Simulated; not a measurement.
# Ni2O4H4, PBE: a self-consistent calculation at fixed positions

Program: an electronic-structure code (development build), plane waves with its own PAW datasets. The cell is a known structure type with other elements put in, then strained and with its atoms displaced. It was generated, and needn't be a real material.

## Input

Lengths are in Å, energies in eV and positions fractional. Keys for the starting density, mixing and convergence are left out.

```yaml
crystal:
  lattice:
    - [2.925678, 0.002149, 0.001516]
    - [1.458976, -5.202494, 0.001587]
    - [-0.002704, 0.000823, -5.203876]
  atoms:
    - { symbol: Ni, position: [0.195993, 0.638174, 0.756252] }
    - { symbol: Ni, position: [0.833962, 0.359436, 0.25036] }
    - { symbol: O, position: [0.547029, 0.891629, 0.742786] }
    - { symbol: O, position: [0.443192, 0.10463, 0.251126] }
    - { symbol: O, position: [0.801932, 0.398546, 0.799106] }
    - { symbol: O, position: [0.187583, 0.593011, 0.300433] }
    - { symbol: H, position: [0.506166, 0.99101, 0.59172] }
    - { symbol: H, position: [0.488209, 0.007192, 0.099616] }
    - { symbol: H, position: [0.902769, 0.201498, 0.820582] }
    - { symbol: H, position: [0.10522, 0.806912, 0.320798] }
kpoints:
  mp_grid: { grid: [6, 4, 4], shift: [0.0, 0.5, 0.5] }
magnetization:
  spin_polarized: false
scf:
  occupations: { method: fermi_dirac }
  lower_state_search: "off"
hamiltonian:
  pseudopotentials: { kind: paw }
  xc: pbe
basis:
  ecutwfc: 420
```

## Result

- Free energy: -14009.3921 eV per cell, -1400.9392 eV per atom (its zero depends on the PAW datasets)
- Energy extrapolated to zero smearing: -14009.2733 eV per cell
- Valence electrons: 64
- k-points at the start of the run: 48
- Spin: not polarised

Electrons near each atom are the smooth valence density's integral over a sphere (radii in Å: Ni 1.38, O 0.95, H 0.66). The spheres may overlap, only waves up to 11 Å⁻¹ are summed, and the values aren't ionic charges.

| Atom | Electrons |
|---|---|
| Ni 1 | 17.93 |
| Ni 2 | 18.00 |
| O 3 | 5.88 |
| O 4 | 5.88 |
| O 5 | 5.78 |
| O 6 | 5.72 |
| H 7 | 1.13 |
| H 8 | 1.14 |
| H 9 | 0.89 |
| H 10 | 0.73 |

Long-wave Fourier components of the smooth valence density, as its integral over the cell times exp(-iG·r), in electrons:

| h k l | d, Å | Re | Im |
|---|---|---|---|
| 0 0 1 | 5.204 | 0.24 | -0.02 |
| 0 1 0 | 5.204 | -19.0 | -0.30 |
| 0 1 -1 | 3.680 | 21.7 | -1.80 |
| 0 1 1 | 3.679 | -22.8 | -2.12 |
| 1 0 0 | 2.818 | 5.64 | -1.21 |
| 1 1 0 | 2.815 | 5.05 | -1.27 |
| 0 0 2 | 2.602 | -39.7 | 5.21 |
| 0 2 0 | 2.602 | 0.29 | 0.19 |
| 1 0 -1 | 2.479 | -12.1 | 4.18 |
| 1 1 -1 | 2.477 | 12.5 | -4.41 |
| 1 0 1 | 2.477 | 12.6 | -0.52 |
| 1 1 1 | 2.475 | -11.4 | 0.49 |
| 0 1 -2 | 2.328 | 14.4 | 5.03 |
| 0 2 -1 | 2.327 | -10.2 | 1.39 |

This state isn't known to be the ground state.
